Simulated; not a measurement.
# F8Mn4, PBE: a self-consistent calculation at fixed positions

Program: an electronic-structure code (development build), plane waves with its own PAW datasets. The cell is disordered. It was generated, and needn't be a real material.

## Input

Lengths are in Å, energies in eV and positions fractional. Keys for the starting density, mixing and convergence are left out.

```yaml
crystal:
  lattice:
    - [6.039084, 1.321532, -1.022113]
    - [0.598833, 4.789601, -0.326749]
    - [-1.163491, -1.265221, 5.436744]
  atoms:
    - { symbol: F, position: [0.115183, 0.191649, 0.717023] }
    - { symbol: F, position: [0.390308, 0.039538, 0.55888] }
    - { symbol: F, position: [0.16807, 0.38677, 0.478794] }
    - { symbol: F, position: [0.57959, 0.83221, 0.813792] }
    - { symbol: Mn, position: [0.525799, 0.051131, 0.229136] }
    - { symbol: Mn, position: [0.051309, 0.836217, 0.31124] }
    - { symbol: Mn, position: [0.461561, 0.461653, 0.899944] }
    - { symbol: Mn, position: [0.77255, 0.538275, 0.500751] }
    - { symbol: F, position: [0.091399, 0.810671, 0.739421] }
    - { symbol: F, position: [0.714203, 0.055901, 0.696091] }
    - { symbol: F, position: [0.105919, 0.126929, 0.006068] }
    - { symbol: F, position: [0.880851, 0.414812, 0.117674] }
kpoints:
  mp_grid: { grid: [3, 4, 4], shift: [0.5, 0.5, 0.0] }
magnetization:
  spin_polarized: false
scf:
  occupations: { method: fermi_dirac }
  lower_state_search: "off"
hamiltonian:
  pseudopotentials: { kind: paw }
  xc: pbe
basis:
  ecutwfc: 420
```

## Result

- Free energy: -22033.3402 eV per cell, -1836.1117 eV per atom (its zero depends on the PAW datasets)
- Energy extrapolated to zero smearing: -22032.7732 eV per cell
- Valence electrons: 116
- k-points at the start of the run: 24
- Spin: not polarised

Electrons near each atom are the smooth valence density's integral over a sphere (radii in Å: F 0.96, Mn 1.40). The spheres may overlap, only waves up to 11 Å⁻¹ are summed, and the values aren't ionic charges.

| Atom | Electrons |
|---|---|
| F 1 | 6.62 |
| F 2 | 6.65 |
| F 3 | 6.63 |
| F 4 | 6.62 |
| Mn 5 | 13.79 |
| Mn 6 | 13.63 |
| Mn 7 | 13.70 |
| Mn 8 | 13.71 |
| F 9 | 6.61 |
| F 10 | 6.63 |
| F 11 | 6.58 |
| F 12 | 6.59 |

Long-wave Fourier components of the smooth valence density, as its integral over the cell times exp(-iG·r), in electrons:

| h k l | d, Å | Re | Im |
|---|---|---|---|
| 1 0 0 | 5.567 | -0.17 | 0.16 |
| 0 0 1 | 5.121 | -8.17 | 4.48 |
| 1 0 -1 | 4.596 | -13.3 | 3.38 |
| 0 1 0 | 4.458 | 7.95 | -3.39 |
| 1 1 -1 | 4.081 | 10.4 | -6.04 |
| 1 1 0 | 3.995 | -9.14 | -4.00 |
| 0 1 -1 | 3.759 | -2.57 | -2.29 |
| 1 0 1 | 3.271 | -7.02 | -10.1 |
| 1 -1 0 | 3.123 | 2.08 | -14.4 |
| 0 1 1 | 3.070 | 1.21 | -10.1 |
| 2 1 -1 | 2.964 | -14.7 | 1.46 |
| 2 0 -1 | 2.874 | 15.3 | 12.0 |
| 2 0 0 | 2.784 | 17.1 | -17.5 |
| 1 1 -2 | 2.735 | 5.56 | -38.0 |

This state isn't known to be the ground state.
